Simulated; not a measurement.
# Y2Si6Re2, r2SCAN +U: a self-consistent calculation at fixed positions

Program: an electronic-structure code (development build), plane waves with its own PAW datasets. The cell is a known structure type with other elements put in, at an estimated volume. It was generated, and needn't be a real material.

## Input

Lengths are in Å, energies in eV and positions fractional. Keys for the starting density, mixing and convergence are left out.

```yaml
crystal:
  lattice:
    - [5.837208, 0.0, 0.0]
    - [-2.918604, 5.055174, 0.0]
    - [0.0, 0.0, 5.850989]
  atoms:
    - { symbol: "Y", position: [0.3333, 0.6667, 0.25] }
    - { symbol: "Y", position: [0.6666, 0.3333, 0.75] }
    - { symbol: Si, position: [0.774, 0.548, 0.25] }
    - { symbol: Si, position: [0.226, 0.774, 0.75] }
    - { symbol: Si, position: [0.452, 0.226, 0.25] }
    - { symbol: Si, position: [0.226, 0.452, 0.75] }
    - { symbol: Si, position: [0.774, 0.226, 0.25] }
    - { symbol: Si, position: [0.548, 0.774, 0.75] }
    - { symbol: Re, position: [0.0, 0.0, 0.0] }
    - { symbol: Re, position: [0.0, 0.0, 0.5] }
kpoints:
  mp_grid: { grid: [4, 4, 3], shift: [0.0, 0.0, 0.5] }
magnetization:
  spin_polarized: false
scf:
  occupations: { method: fermi_dirac }
  lower_state_search: "off"
hamiltonian:
  pseudopotentials: { kind: paw }
  xc: r2scan
  hubbard:
    projectors: all-electron-ortho-atomic
    sites: [{ species: "Y", l: d, u_eff: 6.12 }]
basis:
  ecutwfc: 500
```

## Result

- Free energy: -33299.0755 eV per cell, -3329.9075 eV per atom (its zero depends on the PAW datasets)
- Energy extrapolated to zero smearing: -33298.9962 eV per cell
- Valence electrons: 76
- k-points at the start of the run: 14
- Spin: not polarised

Electrons near each atom are the smooth valence density's integral over a sphere (radii in Å: Y 1.40, Si 1.40, Re 1.40). The spheres may overlap, only waves up to 11 Å⁻¹ are summed, and the values aren't ionic charges.

| Atom | Electrons |
|---|---|
| Y 1 | 8.65 |
| Y 2 | 8.65 |
| Si 3 | 4.54 |
| Si 4 | 4.54 |
| Si 5 | 4.54 |
| Si 6 | 4.54 |
| Si 7 | 4.54 |
| Si 8 | 4.54 |
| Re 9 | 13.51 |
| Re 10 | 13.51 |

Eigenvalues of the Hubbard occupation matrices (for one spin):

- Y 1 4d: 0.16 0.16 0.16 0.18 0.18
- Y 2 4d: 0.16 0.16 0.16 0.18 0.18

Long-wave Fourier components of the smooth valence density, as its integral over the cell times exp(-iG·r), in electrons:

| h k l | d, Å | Re | Im |
|---|---|---|---|
| 0 1 0 | 5.055 | 12.7 | 0.00 |
| 1 0 0 | 5.055 | 12.7 | 0.00 |
| 1 -1 0 | 5.055 | 12.7 | 0.00 |
| 0 1 1 | 3.825 | 4.70 | 0.00 |
| 0 1 -1 | 3.825 | -4.70 | 0.00 |
| 1 0 1 | 3.825 | -4.70 | 0.00 |
| 1 0 -1 | 3.825 | 4.70 | 0.00 |
| 1 -1 1 | 3.825 | 4.70 | 0.00 |
| 1 -1 -1 | 3.825 | -4.70 | 0.00 |
| 0 0 2 | 2.925 | -0.27 | 0.00 |
| 1 1 0 | 2.919 | 26.2 | 0.00 |
| 1 -2 0 | 2.919 | 26.2 | 0.00 |
| 2 -1 0 | 2.919 | 26.2 | 0.01 |
| 0 1 2 | 2.532 | 18.5 | 0.00 |

This state isn't known to be the ground state.
